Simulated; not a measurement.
# O6W2, LDA with spin-orbit coupling: a self-consistent calculation at fixed positions

Program: an electronic-structure code (development build), plane waves with its own PAW datasets. The cell is strained, with displaced atoms. It was generated, and needn't be a real material.

## Input

Lengths are in Å, energies in eV and positions fractional. Keys for the starting density, mixing and convergence are left out.

```yaml
crystal:
  lattice:
    - [5.5865423, 0.09131683, -0.00615213]
    - [0.09131683, 5.63909094, -0.0536798]
    - [-0.00414532, -0.03616964, 3.69667511]
  atoms:
    - { symbol: O, position: [0.26030886, 0.24834658, 0.43856752] }
    - { symbol: O, position: [0.75396748, 0.74094712, 0.50251764] }
    - { symbol: W, position: [0.24855202, 0.27016894, 0.91780014], spin: 1, spin_axis: [-0.00112, -0.00978, 0.99995] }
    - { symbol: W, position: [0.75254686, 0.74311574, 0.0606575], spin: 1, spin_axis: [-0.00112, -0.00978, 0.99995] }
    - { symbol: O, position: [0.01147051, 0.98627813, 0.00862998] }
    - { symbol: O, position: [0.48012062, 0.9998841, 0.98652856] }
    - { symbol: O, position: [0.51627617, 0.48965851, 0.00119302] }
    - { symbol: O, position: [0.97920138, 0.50905879, 0.02090394] }
kpoints:
  mp_grid: { grid: [3, 3, 5], shift: [0.0, 0.5, 0.5] }
magnetization:
  noncollinear: true
  spin_orbit: true
scf:
  occupations: { method: fermi_dirac, width: 0.068 }
hamiltonian:
  pseudopotentials: { kind: paw_fr }
  xc: lda
basis:
  ecutwfc: 420
```

## Result

- Free energy: -23637.8116 eV per cell, -2954.7265 eV per atom (its zero depends on the PAW datasets)
- Energy extrapolated to zero smearing: -23637.8107 eV per cell
- Valence electrons: 64
- k-points at the start of the run: 45
- Spin: spinor wavefunctions, with every site's spin moment under 0.01 μB

Electrons near each atom are the smooth valence density's integral over a sphere (radii in Å: O 0.95, W 1.40). The spheres may overlap, only waves up to 11 Å⁻¹ are summed, and the values aren't ionic charges.

| Atom | Electrons |
|---|---|
| O 1 | 5.84 |
| O 2 | 5.98 |
| W 3 | 13.11 |
| W 4 | 13.87 |
| O 5 | 5.57 |
| O 6 | 5.61 |
| O 7 | 5.66 |
| O 8 | 5.78 |

Long-wave Fourier components of the smooth valence density, as its integral over the cell times exp(-iG·r), in electrons:

| h k l | d, Å | Re | Im |
|---|---|---|---|
| 0 1 0 | 5.636 | -2.02 | 0.52 |
| 1 0 0 | 5.584 | 0.05 | 0.22 |
| 1 1 0 | 4.033 | -28.2 | -0.18 |
| 1 -1 0 | 3.904 | 27.8 | -3.40 |
| 0 0 1 | 3.696 | 25.6 | -1.32 |
| 0 1 -1 | 3.118 | -5.55 | 0.10 |
| 1 0 -1 | 3.085 | -4.40 | 1.39 |
| 1 0 1 | 3.080 | 5.01 | -0.82 |
| 0 1 1 | 3.064 | 3.71 | 0.96 |
| 0 2 0 | 2.818 | -4.55 | 1.29 |
| 2 0 0 | 2.792 | -4.97 | 1.60 |
| 1 1 -1 | 2.745 | -2.96 | -1.20 |
| 1 1 1 | 2.705 | -3.55 | 0.24 |
| 1 -1 1 | 2.700 | 2.50 | -2.47 |

This state isn't known to be the ground state.
